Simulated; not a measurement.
# Mg2Pd2, a composed functional: a self-consistent calculation at fixed positions

Program: an electronic-structure code (development build), plane waves with its own PAW datasets. The cell is strained, with displaced atoms. It was generated, and needn't be a real material.

## Input

Lengths are in Å, energies in eV and positions fractional. Keys for the starting density, mixing and convergence are left out.

```yaml
crystal:
  lattice:
    - [3.106179, -0.089679, -3.099067]
    - [-0.031206, 3.191351, 0.058473]
    - [3.228598, 0.027266, 3.221485]
  atoms:
    - { symbol: Mg, position: [0.97045, 0.957616, 0.006477] }
    - { symbol: Mg, position: [0.484261, 0.988034, 0.478585] }
    - { symbol: Pd, position: [0.994482, 0.519308, 0.527378] }
    - { symbol: Pd, position: [0.505979, 0.454815, 0.087057] }
kpoints:
  mp_grid: { grid: [4, 6, 4], shift: [0.0, 0.0, 0.5] }
magnetization:
  spin_polarized: false
scf:
  occupations: { method: fermi_dirac }
  lower_state_search: "off"
hamiltonian:
  pseudopotentials: { kind: paw }
  xc:
    exchange: { pbe: { weight: 1.0, kappa: 1.027, mu: 0.132 } }
    correlation: lda
basis:
  ecutwfc: 420
```

## Result

- Free energy: -17766.4348 eV per cell, -4441.6087 eV per atom (its zero depends on the PAW datasets)
- Energy extrapolated to zero smearing: -17766.4084 eV per cell
- Valence electrons: 56
- k-points at the start of the run: 48
- Spin: not polarised

Electrons near each atom are the smooth valence density's integral over a sphere (radii in Å: Mg 1.40, Pd 1.40). The spheres may overlap, only waves up to 11 Å⁻¹ are summed, and the values aren't ionic charges.

| Atom | Electrons |
|---|---|
| Mg 1 | 9.21 |
| Mg 2 | 9.43 |
| Pd 3 | 17.38 |
| Pd 4 | 17.46 |

Long-wave Fourier components of the smooth valence density, as its integral over the cell times exp(-iG·r), in electrons:

| h k l | d, Å | Re | Im |
|---|---|---|---|
| 0 0 1 | 4.561 | -1.89 | -6.67 |
| 1 0 0 | 4.385 | -0.10 | 1.78 |
| 0 1 0 | 3.189 | -9.60 | 0.54 |
| 1 0 1 | 3.165 | -7.92 | 11.2 |
| 1 0 -1 | 3.157 | -8.16 | -7.10 |
| 1 -1 0 | 2.630 | -0.42 | -5.61 |
| 0 1 1 | 2.628 | -0.12 | -0.21 |
| 0 1 -1 | 2.599 | 3.05 | -4.65 |
| 1 1 0 | 2.531 | -0.81 | 5.04 |
| 1 -1 -1 | 2.287 | 29.4 | 3.91 |
| 0 0 2 | 2.280 | 24.5 | -9.70 |
| 1 -1 1 | 2.270 | 26.7 | -6.62 |
| 1 1 1 | 2.224 | 27.9 | -0.44 |
| 1 1 -1 | 2.203 | 25.8 | 9.86 |

This state isn't known to be the ground state.
